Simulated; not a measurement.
# Sc4Ru3, r2SCAN: a self-consistent calculation at fixed positions

Program: an electronic-structure code (development build), plane waves with its own PAW datasets. The cell is a crystal's, with a point defect. It was generated, and needn't be a real material.

## Input

Lengths are in Å, energies in eV and positions fractional. Keys for the starting density, mixing and convergence are left out.

```yaml
crystal:
  lattice:
    - [3.145676, 3.080807, -3.12679]
    - [-3.075883, 3.126413, 3.242189]
    - [3.059314, 0.092596, 3.133024]
  atoms:
    - { symbol: Sc, position: [0.261539, 0.239941, 0.49454] }
    - { symbol: Sc, position: [0.735505, 0.765162, 0.512801] }
    - { symbol: Sc, position: [0.517281, 0.016066, 0.017014] }
    - { symbol: Sc, position: [0.982059, 0.503675, 0.016617] }
    - { symbol: Ru, position: [0.991121, 0.996093, 0.987038] }
    - { symbol: Ru, position: [0.506041, 0.48754, 0.999516] }
    - { symbol: Ru, position: [0.238007, 0.741062, 0.479835] }
kpoints:
  mp_grid: { grid: [4, 4, 4], shift: [0.5, 0.0, 0.0] }
magnetization:
  spin_polarized: false
scf:
  occupations: { method: fermi_dirac }
  lower_state_search: "off"
hamiltonian:
  pseudopotentials: { kind: paw }
  xc: r2scan
basis:
  ecutwfc: 500
```

## Result

- Free energy: -26237.0312 eV per cell, -3748.1473 eV per atom (its zero depends on the PAW datasets)
- Energy extrapolated to zero smearing: -26236.9672 eV per cell
- Valence electrons: 92
- k-points at the start of the run: 32
- Spin: not polarised

Electrons near each atom are the smooth valence density's integral over a sphere (radii in Å: Sc 1.40, Ru 1.40). The spheres may overlap, only waves up to 11 Å⁻¹ are summed, and the values aren't ionic charges.

| Atom | Electrons |
|---|---|
| Sc 1 | 9.86 |
| Sc 2 | 9.91 |
| Sc 3 | 9.89 |
| Sc 4 | 9.88 |
| Ru 5 | 15.41 |
| Ru 6 | 15.43 |
| Ru 7 | 15.40 |

Long-wave Fourier components of the smooth valence density, as its integral over the cell times exp(-iG·r), in electrons:

| h k l | d, Å | Re | Im |
|---|---|---|---|
| 0 1 0 | 5.112 | 0.65 | 11.9 |
| 1 0 0 | 5.066 | -0.46 | -10.1 |
| 1 -1 0 | 4.450 | 12.5 | -1.98 |
| 0 0 1 | 4.375 | 12.6 | -1.90 |
| 0 1 1 | 3.406 | -0.05 | -10.9 |
| 1 0 1 | 3.346 | -1.75 | 13.8 |
| 1 0 -1 | 3.277 | 2.30 | 12.2 |
| 0 1 -1 | 3.248 | -1.03 | -12.3 |
| 1 -1 -1 | 3.157 | 4.54 | -5.71 |
| 1 1 0 | 3.101 | 4.19 | 3.36 |
| 1 -1 1 | 3.084 | 3.91 | 1.95 |
| 1 -2 0 | 2.687 | 3.17 | 10.9 |
| 2 -1 0 | 2.667 | -3.33 | 8.55 |
| 1 1 1 | 2.582 | 8.60 | 1.10 |

This state isn't known to be the ground state.
